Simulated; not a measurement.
# Gd2O2S, r2SCAN: a self-consistent calculation at fixed positions

Program: an electronic-structure code (development build), plane waves with its own PAW datasets. The cell is a slab in vacuum. It was generated, and needn't be a real material.

## Input

Lengths are in Å, energies in eV and positions fractional. Keys for the starting density, mixing and convergence are left out.

```yaml
crystal:
  lattice:
    - [3.71865, 0.0, 0.0]
    - [1.716486, 7.0383, 0.0]
    - [0.0, 0.0, 11.01352]
  atoms:
    - { symbol: Gd, position: [0.502938, 0.219781, 0.120396], spin: 7.0 }
    - { symbol: Gd, position: [0.311832, 0.677425, 0.049822], spin: 7.0 }
    - { symbol: O, position: [0.387952, 0.495754, 0.222428] }
    - { symbol: O, position: [0.978257, 0.194275, 0.235499] }
    - { symbol: S, position: [0.674338, 0.848699, 0.230077] }
kpoints:
  mp_grid: { grid: [5, 3, 1], shift: [0.0, 0.0, 0.0] }
magnetization:
  spin_polarized: true
scf:
  occupations: { method: fermi_dirac, width: 0.0704 }
hamiltonian:
  pseudopotentials: { kind: paw }
  xc: r2scan
basis:
  ecutwfc: 500
```

## Result

- Free energy: -20734.9721 eV per cell, -4146.9944 eV per atom (its zero depends on the PAW datasets)
- Energy extrapolated to zero smearing: -20734.9605 eV per cell
- Valence electrons: 54
- k-points at the start of the run: 8
- Spin: collinear
- Total spin moment of the cell: about 14.0 μB

Electrons near each atom are the smooth valence density's integral over a sphere (radii in Å: Gd 1.40, O 0.95, S 1.32). The spheres may overlap, only waves up to 11 Å⁻¹ are summed, and the values aren't ionic charges. The spin moments are the program's own, from other spheres that don't overlap.

| Atom | Electrons | Spin moment, μB |
|---|---|---|
| Gd 1 | 15.84 | 6.84 |
| Gd 2 | 15.64 | 6.99 |
| O 3 | 5.48 | -0.39 |
| O 4 | 5.48 | -0.59 |
| S 5 | 5.05 | -0.39 |

Long-wave Fourier components of the smooth valence density, as its integral over the cell times exp(-iG·r), in electrons:

| h k l | d, Å | Re | Im |
|---|---|---|---|
| 0 0 1 | 11.014 | 30.5 | -34.6 |
| 0 1 0 | 7.038 | -4.89 | -2.70 |
| 0 1 1 | 5.931 | -12.2 | 3.05 |
| 0 1 -1 | 5.931 | 2.68 | 1.23 |
| 0 0 2 | 5.507 | -2.84 | -27.5 |
| 0 1 2 | 4.337 | -9.74 | 12.4 |
| 0 1 -2 | 4.337 | 2.29 | 9.08 |
| 0 0 3 | 3.671 | -6.03 | -6.93 |
| 1 0 0 | 3.613 | -16.8 | -10.2 |
| 1 1 0 | 3.577 | 12.3 | 11.9 |
| 0 2 0 | 3.519 | -17.9 | -13.3 |
| 1 0 1 | 3.433 | -15.8 | -0.36 |
| 1 0 -1 | 3.433 | -10.2 | -19.6 |
| 1 1 1 | 3.402 | 17.1 | 4.25 |

This state isn't known to be the ground state.
